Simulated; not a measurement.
# Ge2CaCu2, PBE +U: a self-consistent calculation at fixed positions

Program: an electronic-structure code (development build), plane waves with its own PAW datasets. The cell is a slab in vacuum. It was generated, and needn't be a real material.

## Input

Lengths are in Å, energies in eV and positions fractional. Keys for the starting density, mixing and convergence are left out.

```yaml
crystal:
  lattice:
    - [4.340502, 0.0, 0.0]
    - [-2.384933, -5.599213, 0.0]
    - [0.0, 0.0, 11.086209]
  atoms:
    - { symbol: Ge, position: [0.704001, 0.401501, 0.18328], spin: 0.0 }
    - { symbol: Ge, position: [0.526101, 0.966632, 0.256963], spin: 0.0 }
    - { symbol: Ca, position: [0.044521, 0.025574, 0.046468], spin: 0.0 }
    - { symbol: Cu, position: [0.273025, 0.571902, 0.123236], spin: 1.0 }
    - { symbol: Cu, position: [0.892156, 0.748324, 0.290826], spin: -1.0 }
kpoints:
  mp_grid: { grid: [5, 3, 1], shift: [0.0, 0.5, 0.0] }
magnetization:
  spin_polarized: true
scf:
  occupations: { method: methfessel_paxton, width: 0.0111 }
hamiltonian:
  pseudopotentials: { kind: paw }
  xc: pbe
  hubbard:
    projectors: all-electron-ortho-atomic
    sites: [{ species: Cu, l: d, u_eff: 2.22 }]
basis:
  ecutwfc: 420
```

## Result

- Free energy: -23655.1776 eV per cell, -4731.0355 eV per atom (its zero depends on the PAW datasets)
- Energy extrapolated to zero smearing: -23655.1776 eV per cell
- Valence electrons: 76
- k-points at the start of the run: 8
- Spin: collinear
- Total spin moment of the cell: about -0.1 μB

Electrons near each atom are the smooth valence density's integral over a sphere (radii in Å: Ge 1.40, Ca 1.40, Cu 1.40). The spheres may overlap, only waves up to 11 Å⁻¹ are summed, and the values aren't ionic charges. The spin moments are the program's own, from other spheres that don't overlap.

| Atom | Electrons | Spin moment, μB |
|---|---|---|
| Ge 1 | 12.97 | -0.01 |
| Ge 2 | 12.83 | -0.01 |
| Ca 3 | 8.34 | -0.02 |
| Cu 4 | 18.43 | -0.01 |
| Cu 5 | 18.49 | -0.01 |

Long-wave Fourier components of the smooth valence density, as its integral over the cell times exp(-iG·r), in electrons:

| h k l | d, Å | Re | Im |
|---|---|---|---|
| 0 0 1 | 11.086 | 22.4 | -59.7 |
| 0 1 0 | 5.599 | -6.17 | 19.2 |
| 0 0 2 | 5.543 | -28.6 | -21.6 |
| 0 1 1 | 4.998 | 9.07 | 2.78 |
| 0 1 -1 | 4.998 | -25.9 | -8.90 |
| 1 -1 0 | 4.098 | -2.17 | -4.53 |
| 1 0 0 | 3.993 | 2.61 | 4.63 |
| 0 1 2 | 3.939 | -5.90 | 5.37 |
| 0 1 -2 | 3.939 | 6.94 | -31.0 |
| 1 -1 1 | 3.844 | -7.92 | 14.2 |
| 1 -1 -1 | 3.844 | 6.40 | 3.71 |
| 1 0 1 | 3.757 | 9.66 | -10.1 |
| 1 0 -1 | 3.757 | -8.90 | -12.5 |
| 0 0 3 | 3.695 | -4.48 | 8.53 |

This state isn't known to be the ground state.
